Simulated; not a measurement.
# Cd3ZrY2As4Cu2, r2SCAN: a self-consistent calculation at fixed positions

Program: an electronic-structure code (development build), plane waves with its own PAW datasets. The cell is a stack of two films. It was generated, and needn't be a real material.

## Input

Lengths are in Å, energies in eV and positions fractional. Keys for the starting density, mixing and convergence are left out.

```yaml
crystal:
  lattice:
    - [4.145316, 0.000959, 0.008716]
    - [0.000946, 4.07557, 0.000647]
    - [0.03004, 0.002259, 14.245885]
  atoms:
    - { symbol: Cd, position: [0.650609, 0.06345, 0.259938] }
    - { symbol: Cd, position: [0.147271, 0.112906, 0.06992] }
    - { symbol: Cd, position: [0.587054, 0.586212, 0.092532] }
    - { symbol: Zr, position: [0.134761, 0.591325, 0.25596] }
    - { symbol: "Y", position: [0.42464, 0.513985, 0.455694] }
    - { symbol: "Y", position: [0.880686, 0.996994, 0.779944] }
    - { symbol: As, position: [0.876963, 0.549458, 0.922617] }
    - { symbol: As, position: [0.404226, 0.039588, 0.928097] }
    - { symbol: As, position: [0.914092, 0.043921, 0.510496] }
    - { symbol: As, position: [0.384216, 0.502001, 0.713954] }
    - { symbol: Cu, position: [0.913601, 0.528254, 0.600644] }
    - { symbol: Cu, position: [0.394205, 0.0175, 0.617301] }
kpoints:
  mp_grid: { grid: [4, 5, 2], shift: [0.0, 0.5, 0.0] }
magnetization:
  spin_polarized: false
scf:
  occupations: { method: fermi_dirac }
  lower_state_search: "off"
hamiltonian:
  pseudopotentials: { kind: paw }
  xc: r2scan
basis:
  ecutwfc: 500
```

## Result

- Free energy: -69442.9992 eV per cell, -5786.9166 eV per atom (its zero depends on the PAW datasets)
- Energy extrapolated to zero smearing: -69442.8954 eV per cell
- Valence electrons: 192
- k-points at the start of the run: 22
- Spin: not polarised

Electrons near each atom are the smooth valence density's integral over a sphere (radii in Å: Cd 1.40, Zr 1.40, Y 1.40, As 1.40, Cu 1.40). The spheres may overlap, only waves up to 11 Å⁻¹ are summed, and the values aren't ionic charges.

| Atom | Electrons |
|---|---|
| Cd 1 | 18.93 |
| Cd 2 | 18.99 |
| Cd 3 | 18.89 |
| Zr 4 | 9.95 |
| Y 5 | 8.87 |
| Y 6 | 8.91 |
| As 7 | 14.06 |
| As 8 | 14.21 |
| As 9 | 14.31 |
| As 10 | 14.26 |
| Cu 11 | 18.71 |
| Cu 12 | 18.69 |

Long-wave Fourier components of the smooth valence density, as its integral over the cell times exp(-iG·r), in electrons:

| h k l | d, Å | Re | Im |
|---|---|---|---|
| 0 0 1 | 14.246 | 3.52 | 9.49 |
| 0 0 2 | 7.123 | 14.3 | -40.4 |
| 0 0 3 | 4.749 | 11.1 | 27.2 |
| 1 0 0 | 4.145 | -8.13 | 2.26 |
| 0 1 0 | 4.076 | 6.37 | -4.61 |
| 1 0 1 | 3.985 | 2.16 | 1.80 |
| 1 0 -1 | 3.976 | -15.3 | -9.11 |
| 0 1 1 | 3.919 | -3.41 | -6.75 |
| 0 1 -1 | 3.918 | 1.91 | 6.72 |
| 1 0 2 | 3.589 | 5.26 | 0.75 |
| 1 0 -2 | 3.576 | 23.7 | -7.33 |
| 0 0 4 | 3.561 | -1.39 | -13.9 |
| 0 1 2 | 3.538 | 1.25 | 2.69 |
| 0 1 -2 | 3.537 | 1.95 | -8.88 |

This state isn't known to be the ground state.
